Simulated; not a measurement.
# Ga4O8, r2SCAN: a self-consistent calculation at fixed positions

Program: an electronic-structure code (development build), plane waves with its own PAW datasets. The cell is a known structure type with other elements put in, then strained and with its atoms displaced. It was generated, and needn't be a real material.

## Input

Lengths are in Å, energies in eV and positions fractional. Keys for the starting density, mixing and convergence are left out.

```yaml
crystal:
  lattice:
    - [5.887019, 0.002854, -0.003753]
    - [0.002821, 5.629639, 0.042402]
    - [-0.002963, 0.033865, 4.401977]
  atoms:
    - { symbol: Ga, position: [0.015862, 0.000752, 0.989201] }
    - { symbol: Ga, position: [0.515765, 0.002826, 0.520938] }
    - { symbol: Ga, position: [0.495443, 0.503805, 0.995706] }
    - { symbol: Ga, position: [0.001712, 0.497587, 0.508128] }
    - { symbol: O, position: [0.076206, 0.046953, 0.410364] }
    - { symbol: O, position: [0.415888, 0.916966, 0.913143] }
    - { symbol: O, position: [0.569461, 0.433065, 0.627425] }
    - { symbol: O, position: [0.904891, 0.567596, 0.106823] }
    - { symbol: O, position: [0.92556, 0.937138, 0.596086] }
    - { symbol: O, position: [0.567189, 0.045171, 0.098092] }
    - { symbol: O, position: [0.433385, 0.571627, 0.414933] }
    - { symbol: O, position: [0.067044, 0.449791, 0.893491] }
kpoints:
  mp_grid: { grid: [3, 3, 4], shift: [0.0, 0.5, 0.5] }
magnetization:
  spin_polarized: false
scf:
  occupations: { method: fermi_dirac }
  lower_state_search: "off"
hamiltonian:
  pseudopotentials: { kind: paw }
  xc: r2scan
basis:
  ecutwfc: 500
```

## Result

- Free energy: -19691.0862 eV per cell, -1640.9239 eV per atom (its zero depends on the PAW datasets)
- Energy extrapolated to zero smearing: -19691.0249 eV per cell
- Valence electrons: 100
- k-points at the start of the run: 18
- Spin: not polarised

Electrons near each atom are the smooth valence density's integral over a sphere (radii in Å: Ga 1.40, O 0.95). The spheres may overlap, only waves up to 11 Å⁻¹ are summed, and the values aren't ionic charges.

| Atom | Electrons |
|---|---|
| Ga 1 | 12.29 |
| Ga 2 | 12.27 |
| Ga 3 | 12.57 |
| Ga 4 | 12.54 |
| O 5 | 5.87 |
| O 6 | 5.78 |
| O 7 | 5.81 |
| O 8 | 5.67 |
| O 9 | 5.89 |
| O 10 | 5.77 |
| O 11 | 5.71 |
| O 12 | 5.73 |

Long-wave Fourier components of the smooth valence density, as its integral over the cell times exp(-iG·r), in electrons:

| h k l | d, Å | Re | Im |
|---|---|---|---|
| 1 0 0 | 5.887 | -0.40 | -0.10 |
| 0 1 0 | 5.629 | 0.15 | 2.21 |
| 0 0 1 | 4.402 | 0.16 | 3.82 |
| 1 1 0 | 4.071 | 0.59 | -1.20 |
| 1 -1 0 | 4.066 | 0.08 | -0.07 |
| 1 0 -1 | 3.527 | -1.40 | -1.13 |
| 1 0 1 | 3.523 | -0.58 | -2.06 |
| 0 1 1 | 3.493 | 0.49 | 0.73 |
| 0 1 -1 | 3.442 | -1.29 | 1.34 |
| 1 -1 -1 | 3.005 | 13.3 | -1.26 |
| 1 1 1 | 3.004 | 12.2 | -2.15 |
| 1 1 -1 | 2.974 | 13.7 | -3.85 |
| 1 -1 1 | 2.969 | 12.4 | -2.03 |
| 2 0 0 | 2.943 | 55.1 | -2.10 |

This state isn't known to be the ground state.
